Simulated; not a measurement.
# Y3Ag3Mg3, a composed functional: a self-consistent calculation at fixed positions

Program: an electronic-structure code (development build), plane waves with its own PAW datasets. The cell is a known structure type with other elements put in, at an estimated volume, with no exact symmetry. It was generated, and needn't be a real material.

## Input

Lengths are in Å, energies in eV and positions fractional. Keys for the starting density, mixing and convergence are left out.

```yaml
crystal:
  lattice:
    - [3.91578868, 6.75569366, -0.04819962]
    - [-3.84760909, 6.71632976, -0.0157502]
    - [-0.01752723, -0.01994265, 4.20829439]
  atoms:
    - { symbol: "Y", position: [0.586184, 0.413738, 0.543906] }
    - { symbol: "Y", position: [0.428704, 0.991206, 0.463118] }
    - { symbol: "Y", position: [0.985991, 0.57902, 0.466892] }
    - { symbol: Ag, position: [0.331873, 0.321261, 0.87798] }
    - { symbol: Ag, position: [0.688631, 0.667214, 0.029052] }
    - { symbol: Ag, position: [0.01657, 0.99792, 0.470489] }
    - { symbol: Mg, position: [0.214285, 0.770659, 0.977137] }
    - { symbol: Mg, position: [0.759152, 0.014206, 0.050452] }
    - { symbol: Mg, position: [0.029729, 0.226583, 0.004717] }
kpoints:
  mp_grid: { grid: [3, 3, 4], shift: [0.5, 0.5, 0.5] }
magnetization:
  spin_polarized: false
scf:
  occupations: { method: fermi_dirac }
  lower_state_search: "off"
hamiltonian:
  pseudopotentials: { kind: paw }
  xc: { exchange: { b88: 0.32, rpbe: 0.68 }, correlation: pbe }
basis:
  ecutwfc: 420
```

## Result

- Free energy: -40159.5521 eV per cell, -4462.1725 eV per atom (its zero depends on the PAW datasets)
- Energy extrapolated to zero smearing: -40159.4057 eV per cell
- Valence electrons: 120
- k-points at the start of the run: 18
- Spin: not polarised

Electrons near each atom are the smooth valence density's integral over a sphere (radii in Å: Y 1.40, Ag 1.40, Mg 1.40). The spheres may overlap, only waves up to 11 Å⁻¹ are summed, and the values aren't ionic charges.

| Atom | Electrons |
|---|---|
| Y 1 | 8.75 |
| Y 2 | 8.79 |
| Y 3 | 8.80 |
| Ag 4 | 18.16 |
| Ag 5 | 18.15 |
| Ag 6 | 18.20 |
| Mg 7 | 8.96 |
| Mg 8 | 8.98 |
| Mg 9 | 8.99 |

Long-wave Fourier components of the smooth valence density, as its integral over the cell times exp(-iG·r), in electrons:

| h k l | d, Å | Re | Im |
|---|---|---|---|
| 1 0 0 | 6.755 | 6.73 | -0.75 |
| 1 1 0 | 6.736 | -0.62 | -1.00 |
| 0 1 0 | 6.697 | 6.06 | -1.02 |
| 0 0 1 | 4.208 | 14.1 | 2.22 |
| 2 1 0 | 3.904 | 28.1 | -8.15 |
| 1 -1 0 | 3.881 | 30.2 | -4.26 |
| 1 2 0 | 3.870 | 30.8 | 1.55 |
| 1 0 -1 | 3.591 | -22.7 | 11.0 |
| 1 1 -1 | 3.584 | -6.53 | 1.19 |
| 0 1 1 | 3.567 | -0.25 | -7.76 |
| 0 1 -1 | 3.559 | -22.6 | 11.4 |
| 1 1 1 | 3.554 | -23.4 | -2.34 |
| 1 0 1 | 3.553 | 2.83 | -5.06 |
| 2 0 0 | 3.378 | 1.49 | -5.32 |

This state isn't known to be the ground state.
